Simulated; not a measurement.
# W2BiCuO8, PBEsol: a self-consistent calculation at fixed positions

Program: an electronic-structure code (development build), plane waves with its own PAW datasets. The cell matches entry 2002544 of the Crystallography Open Database, at 0.982 times its volume per atom.

## Input

Lengths are in Å, energies in eV and positions fractional. Keys for the starting density, mixing and convergence are left out.

```yaml
crystal:
  lattice:
    - [6.038153, 0.0, 0.0]
    - [-2.095977, 5.672235, 0.0]
    - [-0.161521, -2.085668, 4.515423]
  atoms:
    - { symbol: W, position: [0.0449, 0.6198, 0.3987] }
    - { symbol: W, position: [0.3816, 0.5812, 0.8943] }
    - { symbol: Bi, position: [0.7119, 0.0995, 0.6489] }
    - { symbol: Cu, position: [0.2125, 0.1007, 0.1463] }
    - { symbol: O, position: [0.167, 0.794, 0.186] }
    - { symbol: O, position: [0.943, 0.847, 0.621] }
    - { symbol: O, position: [0.796, 0.367, 0.119] }
    - { symbol: O, position: [0.204, 0.392, 0.102] }
    - { symbol: O, position: [0.497, 0.365, 0.647] }
    - { symbol: O, position: [0.66, 0.815, 0.096] }
    - { symbol: O, position: [0.047, 0.411, 0.617] }
    - { symbol: O, position: [0.371, 0.792, 0.685] }
kpoints:
  mp_grid: { grid: [3, 4, 4], shift: [0.5, 0.5, 0.5] }
magnetization:
  spin_polarized: false
scf:
  occupations: { method: fermi_dirac, width: 0.0223 }
  lower_state_search: "off"
hamiltonian:
  pseudopotentials: { kind: paw }
  xc: pbesol
basis:
  ecutwfc: 420
```

## Result

- Free energy: -43830.6007 eV per cell, -3652.5501 eV per atom (its zero depends on the PAW datasets)
- Energy extrapolated to zero smearing: -43830.6007 eV per cell
- Valence electrons: 110
- k-points at the start of the run: 24
- Spin: not polarised

Electrons near each atom are the smooth valence density's integral over a sphere (radii in Å: W 1.40, Bi 1.40, Cu 1.40, O 0.95). The spheres may overlap, only waves up to 11 Å⁻¹ are summed, and the values aren't ionic charges.

| Atom | Electrons |
|---|---|
| W 1 | 14.21 |
| W 2 | 13.81 |
| Bi 3 | 12.61 |
| Cu 4 | 18.78 |
| O 5 | 5.86 |
| O 6 | 5.81 |
| O 7 | 5.78 |
| O 8 | 5.80 |
| O 9 | 5.73 |
| O 10 | 5.77 |
| O 11 | 5.78 |
| O 12 | 5.78 |

Long-wave Fourier components of the smooth valence density, as the integral over the cell of the density times exp(-iG·r), in electrons:

| h k l | d, Å | Re | Im |
|---|---|---|---|
| 1 0 0 | 5.561 | 7.84 | -19.8 |
| 0 1 0 | 5.149 | -2.03 | 1.23 |
| 1 -1 0 | 4.828 | -5.25 | 4.25 |
| 0 0 1 | 4.515 | 5.08 | -2.77 |
| 0 1 -1 | 4.442 | 2.73 | 0.71 |
| 1 0 -1 | 3.885 | 5.49 | 2.42 |
| 1 -1 1 | 3.752 | -1.69 | -1.72 |
| 1 1 -1 | 3.244 | 16.4 | -36.5 |
| 1 0 1 | 3.219 | -22.8 | -28.7 |
| 1 1 0 | 3.208 | 1.40 | 4.12 |
| 2 -1 0 | 2.978 | -14.0 | -23.7 |
| 1 -1 -1 | 2.976 | 32.6 | 9.21 |
| 1 -2 1 | 2.875 | 17.3 | -27.6 |
| 0 1 1 | 2.853 | -0.51 | -8.89 |

This state isn't known to be the ground state.
